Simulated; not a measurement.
# Cd2Cr4O8, PBE: a self-consistent calculation at fixed positions

Program: an electronic-structure code (development build), plane waves with its own PAW datasets. The cell is disordered. It was generated, and needn't be a real material.

## Input

Lengths are in Å, energies in eV and positions fractional. Keys for the starting density, mixing and convergence are left out.

```yaml
crystal:
  lattice:
    - [5.816607, 0.217458, -0.512269]
    - [-0.039779, 5.046478, -0.325113]
    - [0.878599, 1.045956, 5.328857]
  atoms:
    - { symbol: Cd, position: [0.820284, 0.955354, 0.455702] }
    - { symbol: Cd, position: [0.405583, 0.922852, 0.159358] }
    - { symbol: Cr, position: [0.798442, 0.428608, 0.652955] }
    - { symbol: Cr, position: [0.824748, 0.705326, 0.042663] }
    - { symbol: Cr, position: [0.388112, 0.184704, 0.56471] }
    - { symbol: Cr, position: [0.139768, 0.328586, 0.96104] }
    - { symbol: O, position: [0.774867, 0.203611, 0.039474] }
    - { symbol: O, position: [0.113976, 0.749485, 0.748211] }
    - { symbol: O, position: [0.488693, 0.62681, 0.488533] }
    - { symbol: O, position: [0.148731, 0.700247, 0.436446] }
    - { symbol: O, position: [0.668001, 0.357596, 0.295193] }
    - { symbol: O, position: [0.324193, 0.488539, 0.247824] }
    - { symbol: O, position: [0.64969, 0.040176, 0.82363] }
    - { symbol: O, position: [0.067907, 0.29783, 0.3722] }
kpoints:
  mp_grid: { grid: [3, 4, 4], shift: [0.5, 0.0, 0.0] }
magnetization:
  spin_polarized: false
scf:
  occupations: { method: fermi_dirac, width: 0.0354 }
  lower_state_search: "off"
hamiltonian:
  pseudopotentials: { kind: paw }
  xc: pbe
basis:
  ecutwfc: 420
```

## Result

- Free energy: -34530.1237 eV per cell, -2466.4374 eV per atom (its zero depends on the PAW datasets)
- Energy extrapolated to zero smearing: -34530.0871 eV per cell
- Valence electrons: 144
- k-points at the start of the run: 26
- Spin: not polarised

Electrons near each atom are the smooth valence density's integral over a sphere (radii in Å: Cd 1.40, Cr 1.40, O 0.95). The spheres may overlap, only waves up to 11 Å⁻¹ are summed, and the values aren't ionic charges.

| Atom | Electrons |
|---|---|
| Cd 1 | 18.95 |
| Cd 2 | 18.90 |
| Cr 3 | 13.17 |
| Cr 4 | 13.07 |
| Cr 5 | 13.11 |
| Cr 6 | 13.13 |
| O 7 | 5.49 |
| O 8 | 5.43 |
| O 9 | 5.46 |
| O 10 | 5.45 |
| O 11 | 5.52 |
| O 12 | 5.47 |
| O 13 | 5.58 |
| O 14 | 5.52 |

Long-wave Fourier components of the smooth valence density, as the integral over the cell of the density times exp(-iG·r), in electrons:

| h k l | d, Å | Re | Im |
|---|---|---|---|
| 1 0 0 | 5.822 | -0.01 | 10.4 |
| 0 0 1 | 5.441 | -10.1 | -13.0 |
| 0 1 0 | 5.015 | 7.60 | -4.17 |
| 1 0 1 | 4.138 | -4.20 | 4.55 |
| 0 1 1 | 3.939 | 6.60 | -5.16 |
| 1 1 0 | 3.848 | -17.6 | 5.37 |
| 1 0 -1 | 3.830 | 9.78 | -15.9 |
| 1 -1 0 | 3.754 | -9.03 | 2.80 |
| 0 1 -1 | 3.479 | -11.7 | 11.5 |
| 1 1 1 | 3.383 | -23.4 | -16.2 |
| 1 -1 -1 | 3.153 | -20.2 | 3.87 |
| 1 -1 1 | 3.030 | 1.88 | 2.01 |
| 1 1 -1 | 2.945 | -13.4 | -11.2 |
| 2 0 0 | 2.911 | -20.0 | 21.0 |

This state isn't known to be the ground state. Spin polarisation was switched off, and a magnetic state may lie much lower.
